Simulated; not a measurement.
# Br2Gd2C, LDA +U: a self-consistent calculation at fixed positions

Program: an electronic-structure code (development build), plane waves with its own PAW datasets. The cell is a known structure type with other elements put in, at an estimated volume. It was generated, and needn't be a real material.

## Input

Lengths are in Å, energies in eV and positions fractional. Keys for the starting density, mixing and convergence are left out.

```yaml
crystal:
  lattice:
    - [1.91785206, 3.3218135, 0.0]
    - [-1.91785206, 3.3218135, 0.0]
    - [0.0, 0.0, 9.64129108]
  atoms:
    - { symbol: Br, position: [0.3333, 0.3334, 0.8343] }
    - { symbol: Br, position: [0.6667, 0.6666, 0.1657] }
    - { symbol: Gd, position: [0.3333, 0.3334, 0.35475] }
    - { symbol: Gd, position: [0.6667, 0.6666, 0.64525] }
    - { symbol: C, position: [0.0, 0.0, 0.5] }
kpoints:
  mp_grid: { grid: [5, 5, 2], shift: [0.0, 0.0, 0.0] }
magnetization:
  spin_polarized: false
scf:
  occupations: { method: gaussian, width: 0.2919 }
hamiltonian:
  pseudopotentials: { kind: paw }
  xc: lda
  hubbard:
    projectors: all-electron-ortho-atomic
    sites: [{ species: Gd, l: f, u: 7.89, j: 0.65 }]
basis:
  ecutwfc: 420
```

## Result

- Free energy: -23872.4660 eV per cell, -4774.4932 eV per atom (its zero depends on the PAW datasets)
- Energy extrapolated to zero smearing: -23872.3657 eV per cell
- Valence electrons: 54
- k-points at the start of the run: 18
- Spin: not polarised

Electrons near each atom are the smooth valence density's integral over a sphere (radii in Å: Br 1.40, Gd 1.40, C 1.06). The spheres may overlap, only waves up to 11 Å⁻¹ are summed, and the values aren't ionic charges.

| Atom | Electrons |
|---|---|
| Br 1 | 6.13 |
| Br 2 | 6.13 |
| Gd 3 | 15.98 |
| Gd 4 | 15.98 |
| C 5 | 3.45 |

Eigenvalues of the Hubbard occupation matrices (for one spin):

- Gd 3 4f: 0.00 0.00 0.00 0.94 0.94 0.98 0.99
- Gd 4 4f: 0.00 0.00 0.00 0.94 0.94 0.98 0.99

Long-wave Fourier components of the smooth valence density, as its integral over the cell times exp(-iG·r), in electrons:

| h k l | d, Å | Re | Im |
|---|---|---|---|
| 0 0 1 | 9.641 | -17.9 | 0.00 |
| 0 0 2 | 4.821 | -8.63 | 0.00 |
| 0 1 0 | 3.322 | -12.2 | 0.00 |
| 1 0 0 | 3.322 | -12.2 | 0.00 |
| 1 1 0 | 3.322 | -12.2 | 0.00 |
| 0 0 3 | 3.214 | 11.7 | 0.00 |
| 0 1 1 | 3.141 | -7.74 | 0.00 |
| 0 1 -1 | 3.141 | 13.1 | 0.00 |
| 1 0 1 | 3.141 | -7.75 | 0.00 |
| 1 0 -1 | 3.141 | 13.1 | 0.00 |
| 1 1 1 | 3.141 | 13.1 | 0.00 |
| 1 1 -1 | 3.141 | -7.75 | 0.00 |
| 0 1 2 | 2.735 | 25.8 | 0.00 |
| 0 1 -2 | 2.735 | -14.2 | 0.00 |

This state isn't known to be the ground state.
